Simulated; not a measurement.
# Cl3CoNd, PBE: a self-consistent calculation at fixed positions

Program: an electronic-structure code (development build), plane waves with its own PAW datasets. The cell is a known structure type with other elements put in, then strained and with its atoms displaced. It was generated, and needn't be a real material.

## Input

Lengths are in Å, energies in eV and positions fractional. Keys for the starting density, mixing and convergence are left out.

```yaml
crystal:
  lattice:
    - [4.636883, -0.062189, 0.092407]
    - [-0.062189, 4.958352, -0.050786]
    - [0.092407, -0.050786, 4.783893]
  atoms:
    - { symbol: Cl, position: [0.536862, 0.49446, 0.008193] }
    - { symbol: Cl, position: [0.047043, 0.520726, 0.549471] }
    - { symbol: Cl, position: [0.479952, 0.987304, 0.471049] }
    - { symbol: Co, position: [0.520738, 0.512084, 0.499033] }
    - { symbol: Nd, position: [0.997262, 0.001314, 0.962505] }
kpoints:
  mp_grid: { grid: [4, 4, 4], shift: [0.5, 0.5, 0.0] }
magnetization:
  spin_polarized: false
scf:
  occupations: { method: fermi_dirac }
  lower_state_search: "off"
hamiltonian:
  pseudopotentials: { kind: paw }
  xc: pbe
basis:
  ecutwfc: 420
```

## Result

- Free energy: -15698.4495 eV per cell, -3139.6899 eV per atom (its zero depends on the PAW datasets)
- Energy extrapolated to zero smearing: -15698.0369 eV per cell
- Valence electrons: 52
- k-points at the start of the run: 32
- Spin: not polarised

Electrons near each atom are the smooth valence density's integral over a sphere (radii in Å: Cl 1.28, Co 1.39, Nd 1.40). The spheres may overlap, only waves up to 11 Å⁻¹ are summed, and the values aren't ionic charges.

| Atom | Electrons |
|---|---|
| Cl 1 | 6.28 |
| Cl 2 | 6.33 |
| Cl 3 | 6.26 |
| Co 4 | 16.70 |
| Nd 5 | 11.43 |

Long-wave Fourier components of the smooth valence density, as its integral over the cell times exp(-iG·r), in electrons:

| h k l | d, Å | Re | Im |
|---|---|---|---|
| 0 1 0 | 4.956 | -10.4 | 2.02 |
| 0 0 1 | 4.780 | -10.4 | 2.64 |
| 1 0 0 | 4.633 | -10.4 | 1.12 |
| 0 1 -1 | 3.476 | 16.8 | -2.17 |
| 1 -1 0 | 3.428 | 16.8 | -1.16 |
| 0 1 1 | 3.407 | 16.4 | -1.97 |
| 1 0 1 | 3.393 | 17.2 | 5.04 |
| 1 1 0 | 3.343 | 16.8 | -2.59 |
| 1 0 -1 | 3.264 | 16.3 | -2.97 |
| 1 -1 1 | 2.844 | 2.88 | 0.42 |
| 1 1 1 | 2.758 | 2.10 | 2.18 |
| 1 -1 -1 | 2.731 | 2.73 | -1.13 |
| 1 1 -1 | 2.721 | 2.99 | 0.50 |
| 0 2 0 | 2.478 | 23.7 | -1.89 |

This state isn't known to be the ground state.
